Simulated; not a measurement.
# Si2Pt2La, PBE: a self-consistent calculation at fixed positions

Program: an electronic-structure code (development build), plane waves with its own PAW datasets. The cell is strained, with displaced atoms. It was generated, and needn't be a real material.

## Input

Lengths are in Å, energies in eV and positions fractional. Keys for the starting density, mixing and convergence are left out.

```yaml
crystal:
  lattice:
    - [-0.05577, 4.36419, -0.007023]
    - [4.209473, -0.05577, -0.030747]
    - [2.112095, 2.16226, -4.99985]
  atoms:
    - { symbol: Si, position: [0.355438, 0.38029, 0.268111] }
    - { symbol: Si, position: [0.629486, 0.627693, 0.741068] }
    - { symbol: Pt, position: [0.788393, 0.260282, 0.474908] }
    - { symbol: Pt, position: [0.239351, 0.727422, 0.499297] }
    - { symbol: La, position: [0.002876, 0.014404, 0.98818] }
kpoints:
  mp_grid: { grid: [5, 5, 4], shift: [0.5, 0.0, 0.5] }
magnetization:
  spin_polarized: false
scf:
  occupations: { method: gaussian, width: 0.0292 }
  lower_state_search: "off"
hamiltonian:
  pseudopotentials: { kind: paw }
  xc: pbe
basis:
  ecutwfc: 420
```

## Result

- Free energy: -32572.4319 eV per cell, -6514.4864 eV per atom (its zero depends on the PAW datasets)
- Energy extrapolated to zero smearing: -32572.4315 eV per cell
- Valence electrons: 55
- k-points at the start of the run: 50
- Spin: not polarised

Electrons near each atom are the smooth valence density's integral over a sphere (radii in Å: Si 1.40, Pt 1.40, La 1.40). The spheres may overlap, only waves up to 11 Å⁻¹ are summed, and the values aren't ionic charges.

| Atom | Electrons |
|---|---|
| Si 1 | 3.96 |
| Si 2 | 3.63 |
| Pt 3 | 17.27 |
| Pt 4 | 17.28 |
| La 5 | 8.23 |

Long-wave Fourier components of the smooth valence density, as its integral over the cell times exp(-iG·r), in electrons:

| h k l | d, Å | Re | Im |
|---|---|---|---|
| 0 0 1 | 4.981 | -22.6 | -1.85 |
| 1 0 1 | 4.002 | 1.13 | 0.30 |
| 1 0 0 | 3.991 | 7.53 | -0.59 |
| 0 1 1 | 3.897 | 4.10 | 0.11 |
| 0 1 0 | 3.857 | 0.33 | -0.56 |
| 1 -1 0 | 3.069 | -15.7 | 3.31 |
| 1 1 1 | 2.990 | -15.3 | -0.85 |
| 1 0 2 | 2.647 | 4.16 | 0.40 |
| 1 0 -1 | 2.638 | -0.12 | 0.54 |
| 0 1 2 | 2.625 | 5.07 | 0.26 |
| 1 -1 -1 | 2.622 | 21.1 | -3.93 |
| 1 -1 1 | 2.603 | 21.6 | -0.45 |
| 0 1 -1 | 2.588 | 7.19 | -0.63 |
| 1 1 2 | 2.578 | 21.1 | 2.21 |

This state isn't known to be the ground state.
